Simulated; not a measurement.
# Cu2Rh4La8, PBE: a self-consistent calculation at fixed positions

Program: an electronic-structure code (development build), plane waves with its own PAW datasets. The cell is a known structure type with other elements put in, at an estimated volume. It was generated, and needn't be a real material.

## Input

Lengths are in Å, energies in eV and positions fractional. Keys for the starting density, mixing and convergence are left out.

```yaml
crystal:
  lattice:
    - [-4.177963, 4.177963, 5.344973]
    - [4.177963, -4.177963, 5.344973]
    - [4.177963, 4.177963, -5.344973]
  atoms:
    - { symbol: Cu, position: [0.125, 0.875, 0.25] }
    - { symbol: Cu, position: [0.875, 0.125, 0.75] }
    - { symbol: Rh, position: [0.0, 0.5, 0.5] }
    - { symbol: Rh, position: [0.5, 0.5, 0.5] }
    - { symbol: Rh, position: [0.5, 0.5, 0.0] }
    - { symbol: Rh, position: [0.5, 0.0, 0.0] }
    - { symbol: La, position: [0.7106, 0.2413, 0.4693] }
    - { symbol: La, position: [0.2413, 0.272, 0.5307] }
    - { symbol: La, position: [0.272, 0.2413, 0.0307] }
    - { symbol: La, position: [0.2413, 0.7106, 0.9693] }
    - { symbol: La, position: [0.2894, 0.7587, 0.5307] }
    - { symbol: La, position: [0.7587, 0.2894, 0.0307] }
    - { symbol: La, position: [0.728, 0.7587, 0.9693] }
    - { symbol: La, position: [0.7587, 0.728, 0.4693] }
kpoints:
  mp_grid: { grid: [3, 3, 3], shift: [0.5, 0.5, 0.5] }
magnetization:
  spin_polarized: false
scf:
  occupations: { method: methfessel_paxton, width: 0.184 }
  lower_state_search: "off"
hamiltonian:
  pseudopotentials: { kind: paw }
  xc: pbe
basis:
  ecutwfc: 420
```

## Result

- Free energy: -88865.7628 eV per cell, -6347.5545 eV per atom (its zero depends on the PAW datasets)
- Energy extrapolated to zero smearing: -88865.7557 eV per cell
- Valence electrons: 194
- k-points at the start of the run: 6
- Spin: not polarised

Electrons near each atom are the smooth valence density's integral over a sphere (radii in Å: Cu 1.40, Rh 1.40, La 1.40). The spheres may overlap, only waves up to 11 Å⁻¹ are summed, and the values aren't ionic charges.

| Atom | Electrons |
|---|---|
| Cu 1 | 18.71 |
| Cu 2 | 18.71 |
| Rh 3 | 16.58 |
| Rh 4 | 16.58 |
| Rh 5 | 16.58 |
| Rh 6 | 16.58 |
| La 7 | 8.42 |
| La 8 | 8.42 |
| La 9 | 8.42 |
| La 10 | 8.42 |
| La 11 | 8.42 |
| La 12 | 8.42 |
| La 13 | 8.42 |
| La 14 | 8.42 |

Long-wave Fourier components of the smooth valence density, as its integral over the cell times exp(-iG·r), in electrons:

| h k l | d, Å | Re | Im |
|---|---|---|---|
| 1 0 -1 | 6.583 | -10.3 | 0.00 |
| 0 1 0 | 6.583 | -10.3 | 0.00 |
| 0 1 -1 | 6.583 | 10.3 | 0.00 |
| 1 0 0 | 6.583 | -10.3 | 0.00 |
| 1 -1 -1 | 4.178 | 34.8 | 0.00 |
| 1 -1 1 | 4.178 | -34.8 | 0.00 |
| 0 2 -1 | 3.964 | -31.4 | 0.00 |
| 1 1 0 | 3.964 | 31.4 | 0.00 |
| 1 1 -2 | 3.964 | -31.4 | 0.00 |
| 2 0 -1 | 3.964 | 31.4 | 0.00 |
| 2 -1 -1 | 3.528 | 41.4 | 0.00 |
| 0 1 1 | 3.528 | 41.4 | 0.00 |
| 0 1 -2 | 3.528 | -41.4 | 0.00 |
| 1 0 1 | 3.528 | -41.4 | 0.00 |

This state isn't known to be the ground state.
